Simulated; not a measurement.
# B2Br6Cs2, Hartree-Fock: a self-consistent calculation at fixed positions

Program: an electronic-structure code (development build), plane waves with its own PAW datasets. The cell is a known structure type with other elements put in, at an estimated volume. It was generated, and needn't be a real material.

## Input

Lengths are in Å, energies in eV and positions fractional. Keys for the starting density, mixing and convergence are left out.

```yaml
crystal:
  lattice:
    - [3.742618, 6.482404, 0.0]
    - [-3.742618, 6.482404, 0.0]
    - [0.0, 0.0, 6.40539]
  atoms:
    - { symbol: B, position: [0.0, 0.0, 0.0] }
    - { symbol: B, position: [0.0, 0.0, 0.5] }
    - { symbol: Br, position: [0.153, 0.153, 0.25] }
    - { symbol: Br, position: [0.847, 0.306, 0.75] }
    - { symbol: Br, position: [0.694, 0.153, 0.25] }
    - { symbol: Br, position: [0.847, 0.847, 0.75] }
    - { symbol: Br, position: [0.153, 0.694, 0.25] }
    - { symbol: Br, position: [0.306, 0.847, 0.75] }
    - { symbol: Cs, position: [0.3333, 0.3334, 0.75] }
    - { symbol: Cs, position: [0.6666, 0.6667, 0.25] }
kpoints:
  mp_grid: { grid: [2, 2, 2], shift: [0, 0, 0] }
magnetization:
  spin_polarized: false
scf:
  occupations: { method: gaussian, width: 0.0164 }
hamiltonian:
  pseudopotentials: { kind: paw }
  xc: hf
basis:
  ecutwfc: 420
```

## Result

The hybrid ran on the mesh above. Its free energy and density were then corrected to a 3×3×3 mesh, by adding the change that a PBE run showed between the two meshes.

- Free energy: -27978.8786 eV per cell, -2797.8879 eV per atom (its zero depends on the PAW datasets)
- Valence electrons: 66
- k-points at the start of the run: 6
- Spin: not polarised

Electrons near each atom are the smooth valence density's integral over a sphere (radii in Å: B 1.15, Br 1.40, Cs 1.40). The spheres may overlap, only waves up to 11 Å⁻¹ are summed, and the values aren't ionic charges.

| Atom | Electrons |
|---|---|
| B 1 | 1.86 |
| B 2 | 1.86 |
| Br 3 | 6.10 |
| Br 4 | 6.10 |
| Br 5 | 6.10 |
| Br 6 | 6.10 |
| Br 7 | 6.10 |
| Br 8 | 6.10 |
| Cs 9 | 6.66 |
| Cs 10 | 6.66 |

Long-wave Fourier components of the smooth valence density, as its integral over the cell times exp(-iG·r), in electrons:

| h k l | d, Å | Re | Im |
|---|---|---|---|
| 0 1 0 | 6.482 | 7.16 | 0.00 |
| 1 0 0 | 6.482 | 7.16 | 0.00 |
| 1 1 0 | 6.482 | 7.16 | 0.00 |
| 0 1 1 | 4.556 | 2.44 | 0.00 |
| 0 1 -1 | 4.556 | -2.44 | 0.00 |
| 1 0 1 | 4.556 | 2.44 | 0.00 |
| 1 0 -1 | 4.556 | -2.44 | 0.00 |
| 1 1 1 | 4.556 | -2.43 | 0.00 |
| 1 1 -1 | 4.556 | 2.43 | 0.00 |
| 1 -1 0 | 3.743 | 3.78 | 0.01 |
| 1 2 0 | 3.743 | 3.78 | 0.00 |
| 2 1 0 | 3.743 | 3.78 | 0.00 |
| 0 2 0 | 3.241 | -10.6 | 0.00 |
| 2 0 0 | 3.241 | -10.6 | 0.00 |

This state isn't known to be the ground state.
